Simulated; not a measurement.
# Ge2Ag2Ce, a composed functional: a self-consistent calculation at fixed positions

Program: an electronic-structure code (development build), plane waves with its own PAW datasets. The cell is a crystal's, with a point defect. It was generated, and needn't be a real material.

## Input

Lengths are in Å, energies in eV and positions fractional. Keys for the starting density, mixing and convergence are left out.

```yaml
crystal:
  lattice:
    - [-0.013552, 4.263908, -0.090005]
    - [4.341194, -0.013552, 0.052626]
    - [2.096631, 2.240091, -5.438203]
  atoms:
    - { symbol: Ge, position: [0.376991, 0.375722, 0.234391] }
    - { symbol: Ge, position: [0.61254, 0.595134, 0.774052] }
    - { symbol: Ag, position: [0.020165, 0.001338, 0.996358] }
    - { symbol: Ag, position: [0.767817, 0.260038, 0.488101] }
    - { symbol: Ce, position: [0.235931, 0.752811, 0.507319], spin: 1.0 }
kpoints:
  mp_grid: { grid: [5, 5, 4], shift: [0, 0, 0] }
magnetization:
  spin_polarized: true
scf:
  occupations: { method: fermi_dirac }
hamiltonian:
  pseudopotentials: { kind: paw }
  xc:
    exchange: pbe
    correlation: pbe
    exx: { coeff: 0.357, omega: 0.169 }
basis:
  ecutwfc: 420
```

## Result

- Free energy: -30361.2662 eV per cell, -6072.2532 eV per atom (its zero depends on the PAW datasets)
- Energy extrapolated to zero smearing: -30361.2380 eV per cell
- Valence electrons: 78
- k-points at the start of the run: 51
- Spin: collinear
- Total spin moment of the cell: about 1.7 μB

Electrons near each atom are the smooth valence density's integral over a sphere (radii in Å: Ge 1.40, Ag 1.40, Ce 1.40). The spheres may overlap, only waves up to 11 Å⁻¹ are summed, and the values aren't ionic charges. The spin moments are the program's own, from other spheres that don't overlap.

| Atom | Electrons | Spin moment, μB |
|---|---|---|
| Ge 1 | 13.28 | 0.07 |
| Ge 2 | 13.26 | 0.09 |
| Ag 3 | 17.89 | 0.03 |
| Ag 4 | 18.40 | 0.01 |
| Ce 5 | 9.77 | 0.99 |

Long-wave Fourier components of the smooth valence density, as its integral over the cell times exp(-iG·r), in electrons:

| h k l | d, Å | Re | Im |
|---|---|---|---|
| 0 0 1 | 5.415 | -5.61 | -0.54 |
| 0 1 0 | 4.063 | -3.00 | -9.80 |
| 1 0 1 | 4.023 | -2.94 | -9.78 |
| 0 1 1 | 3.995 | -1.80 | 7.30 |
| 1 0 0 | 3.909 | 0.66 | 5.69 |
| 1 -1 0 | 3.049 | 14.8 | -2.53 |
| 1 1 1 | 3.032 | 14.7 | 1.61 |
| 1 0 2 | 2.813 | 21.9 | 6.75 |
| 0 1 -1 | 2.809 | 23.8 | 8.65 |
| 0 1 2 | 2.743 | 24.2 | -7.01 |
| 1 -1 1 | 2.712 | 30.2 | -0.86 |
| 0 0 2 | 2.707 | 9.37 | 2.86 |
| 1 0 -1 | 2.699 | 19.4 | -8.85 |
| 1 1 2 | 2.660 | 28.4 | -1.28 |

This state isn't known to be the ground state. An open f shell has many self-consistent states, and a run often ends in a higher one.
